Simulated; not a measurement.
# PtGe, r2SCAN: a self-consistent calculation at fixed positions

Program: an electronic-structure code (development build), plane waves with its own PAW datasets. The cell is a known structure type with other elements put in, then strained and with its atoms displaced. It was generated, and needn't be a real material.

## Input

Lengths are in Å, energies in eV and positions fractional. Keys for the starting density, mixing and convergence are left out.

```yaml
crystal:
  lattice:
    - [-0.000879, 2.5985, 2.625264]
    - [2.621793, 0.001357, 2.623027]
    - [2.630232, 2.604703, -0.007082]
  atoms:
    - { symbol: Pt, position: [0.001351, 0.010814, 0.99702] }
    - { symbol: Ge, position: [0.507104, 0.490442, 0.49698] }
kpoints:
  mp_grid: { grid: [6, 6, 6], shift: [0.0, 0.5, 0.5] }
magnetization:
  spin_polarized: false
scf:
  occupations: { method: fermi_dirac }
  lower_state_search: "off"
hamiltonian:
  pseudopotentials: { kind: paw }
  xc: r2scan
basis:
  ecutwfc: 500
```

## Result

- Free energy: -16840.0497 eV per cell, -8420.0249 eV per atom (its zero depends on the PAW datasets)
- Energy extrapolated to zero smearing: -16840.0352 eV per cell
- Valence electrons: 32
- k-points at the start of the run: 108
- Spin: not polarised

Electrons near each atom are the smooth valence density's integral over a sphere (radii in Å: Pt 1.40, Ge 1.40). The spheres may overlap, only waves up to 11 Å⁻¹ are summed, and the values aren't ionic charges.

| Atom | Electrons |
|---|---|
| Pt 1 | 17.06 |
| Ge 2 | 13.08 |

Long-wave Fourier components of the smooth valence density, as its integral over the cell times exp(-iG·r), in electrons:

| h k l | d, Å | Re | Im |
|---|---|---|---|
| 0 0 1 | 3.032 | 1.33 | 0.02 |
| 1 0 0 | 3.022 | 1.32 | 0.34 |
| 1 1 1 | 3.021 | 1.30 | -0.98 |
| 0 1 0 | 3.019 | 1.30 | -1.34 |
| 1 1 0 | 2.628 | 18.3 | -0.59 |
| 0 1 1 | 2.626 | 18.3 | 0.22 |
| 1 0 1 | 2.601 | 18.1 | -0.13 |
| 1 0 -1 | 1.861 | 12.4 | -0.59 |
| 1 2 1 | 1.854 | 12.3 | -0.05 |
| 1 1 2 | 1.851 | 12.3 | 0.15 |
| 0 1 -1 | 1.850 | 12.3 | -0.20 |
| 2 1 1 | 1.847 | 12.3 | -0.43 |
| 1 -1 0 | 1.845 | 12.3 | -0.38 |
| 1 1 -1 | 1.586 | -2.10 | -0.33 |

This state isn't known to be the ground state.
